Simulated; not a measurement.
# Ir2As2Se2, a composed functional: a self-consistent calculation at fixed positions

Program: an electronic-structure code (development build), plane waves with its own PAW datasets. The cell is a crystal's, with a point defect. It was generated, and needn't be a real material.

## Input

Lengths are in Å, energies in eV and positions fractional. Keys for the starting density, mixing and convergence are left out.

```yaml
crystal:
  lattice:
    - [4.885276, -0.021492, 0.012342]
    - [-0.02583, 5.853303, 0.004733]
    - [-0.003451, 0.002937, 3.557486]
  atoms:
    - { symbol: Ir, position: [0.262746, 0.990488, 0.243583] }
    - { symbol: As, position: [0.750964, 0.505296, 0.754929] }
    - { symbol: Ir, position: [0.050695, 0.374749, 0.283296] }
    - { symbol: As, position: [0.9697, 0.873159, 0.742573] }
    - { symbol: Se, position: [0.417097, 0.633874, 0.180768] }
    - { symbol: Se, position: [0.503818, 0.092491, 0.7536] }
kpoints:
  mp_grid: { grid: [4, 3, 5], shift: [0.0, 0.5, 0.5] }
magnetization:
  spin_polarized: false
scf:
  occupations: { method: fermi_dirac }
  lower_state_search: "off"
hamiltonian:
  pseudopotentials: { kind: paw }
  xc: { exchange: { rpbe: 0.13, pbe: 0.87 }, correlation: lyp }
basis:
  ecutwfc: 420
```

## Result

- Free energy: -44494.3018 eV per cell, -7415.7170 eV per atom (its zero depends on the PAW datasets)
- Energy extrapolated to zero smearing: -44494.2567 eV per cell
- Valence electrons: 96
- k-points at the start of the run: 31
- Spin: not polarised

Electrons near each atom are the smooth valence density's integral over a sphere (radii in Å: Ir 1.40, As 1.40, Se 1.40). The spheres may overlap, only waves up to 11 Å⁻¹ are summed, and the values aren't ionic charges.

| Atom | Electrons |
|---|---|
| Ir 1 | 16.98 |
| As 2 | 14.54 |
| Ir 3 | 16.20 |
| As 4 | 14.47 |
| Se 5 | 15.63 |
| Se 6 | 15.77 |

Long-wave Fourier components of the smooth valence density, as the integral over the cell of the density times exp(-iG·r), in electrons:

| h k l | d, Å | Re | Im |
|---|---|---|---|
| 0 1 0 | 5.853 | 2.67 | 3.17 |
| 1 0 0 | 4.885 | -0.82 | -9.40 |
| 1 -1 0 | 3.767 | -5.29 | -13.5 |
| 1 1 0 | 3.734 | -3.57 | -16.0 |
| 0 0 1 | 3.558 | 3.19 | 0.44 |
| 0 1 1 | 3.042 | -2.10 | 14.1 |
| 0 1 -1 | 3.038 | -1.10 | -5.18 |
| 0 2 0 | 2.927 | 22.4 | -0.24 |
| 1 0 1 | 2.878 | -35.6 | -2.48 |
| 1 0 -1 | 2.874 | 22.7 | -1.05 |
| 1 -1 1 | 2.587 | 28.1 | 4.40 |
| 1 -1 -1 | 2.586 | -26.0 | -0.44 |
| 1 1 1 | 2.579 | -14.0 | -5.71 |
| 1 1 -1 | 2.573 | 24.1 | 2.98 |

This state isn't known to be the ground state.
